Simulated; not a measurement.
# Bi2Co2S8, r2SCAN: a self-consistent calculation at fixed positions

Program: an electronic-structure code (development build), plane waves with its own PAW datasets. The cell is a known structure type with other elements put in, at an estimated volume. It was generated, and needn't be a real material.

## Input

Lengths are in Å, energies in eV and positions fractional. Keys for the starting density, mixing and convergence are left out.

```yaml
crystal:
  lattice:
    - [-0.04076448, 5.92816134, 0.0]
    - [3.01979345, 2.96408116, 6.82491578]
    - [3.01979345, 2.96408116, -6.82491578]
  atoms:
    - { symbol: Bi, position: [0.25, 0.6363, 0.3637] }
    - { symbol: Bi, position: [0.75, 0.3637, 0.6363] }
    - { symbol: Co, position: [0.25, 0.139, 0.861] }
    - { symbol: Co, position: [0.75, 0.861, 0.139] }
    - { symbol: S, position: [0.3584, 0.3617, 0.9411] }
    - { symbol: S, position: [0.1416, 0.0589, 0.6383] }
    - { symbol: S, position: [0.6416, 0.6383, 0.0589] }
    - { symbol: S, position: [0.8584, 0.9411, 0.3617] }
    - { symbol: S, position: [0.1179, 0.7108, 0.8146] }
    - { symbol: S, position: [0.3821, 0.1854, 0.2892] }
    - { symbol: S, position: [0.8821, 0.2892, 0.1854] }
    - { symbol: S, position: [0.6179, 0.8146, 0.7108] }
kpoints:
  mp_grid: { grid: [4, 3, 3], shift: [0.0, 0.0, 0.0] }
magnetization:
  spin_polarized: false
scf:
  occupations: { method: fermi_dirac, width: 0.0909 }
  lower_state_search: "off"
hamiltonian:
  pseudopotentials: { kind: paw }
  xc: r2scan
basis:
  ecutwfc: 500
```

## Result

- Free energy: -42330.5229 eV per cell, -3527.5436 eV per atom (its zero depends on the PAW datasets)
- Energy extrapolated to zero smearing: -42330.4191 eV per cell
- Valence electrons: 112
- k-points at the start of the run: 14
- Spin: not polarised

Electrons near each atom are the smooth valence density's integral over a sphere (radii in Å: Bi 1.40, Co 1.39, S 1.32). The spheres may overlap, only waves up to 11 Å⁻¹ are summed, and the values aren't ionic charges.

| Atom | Electrons |
|---|---|
| Bi 1 | 12.66 |
| Bi 2 | 12.66 |
| Co 3 | 17.78 |
| Co 4 | 17.78 |
| S 5 | 5.46 |
| S 6 | 5.46 |
| S 7 | 5.46 |
| S 8 | 5.46 |
| S 9 | 5.32 |
| S 10 | 5.32 |
| S 11 | 5.32 |
| S 12 | 5.32 |

Long-wave Fourier components of the smooth valence density, as its integral over the cell times exp(-iG·r), in electrons:

| h k l | d, Å | Re | Im |
|---|---|---|---|
| 0 1 -1 | 6.825 | -10.8 | 0.00 |
| 0 0 1 | 5.554 | 8.24 | 0.00 |
| 0 1 0 | 5.554 | 8.24 | 0.00 |
| 1 0 1 | 5.438 | 8.50 | 0.00 |
| 1 1 0 | 5.438 | -8.50 | 0.00 |
| 0 1 -2 | 3.643 | -12.6 | 0.00 |
| 0 2 -1 | 3.643 | -12.6 | 0.00 |
| 1 1 -1 | 3.613 | -44.4 | 0.00 |
| 1 -1 1 | 3.613 | 44.4 | 0.00 |
| 1 2 -1 | 3.609 | -11.7 | 0.00 |
| 1 -1 2 | 3.609 | 11.7 | 0.00 |
| 1 0 2 | 3.595 | 45.8 | 0.00 |
| 1 2 0 | 3.595 | -45.8 | 0.00 |
| 0 2 -2 | 3.413 | -31.9 | 0.00 |

This state isn't known to be the ground state.
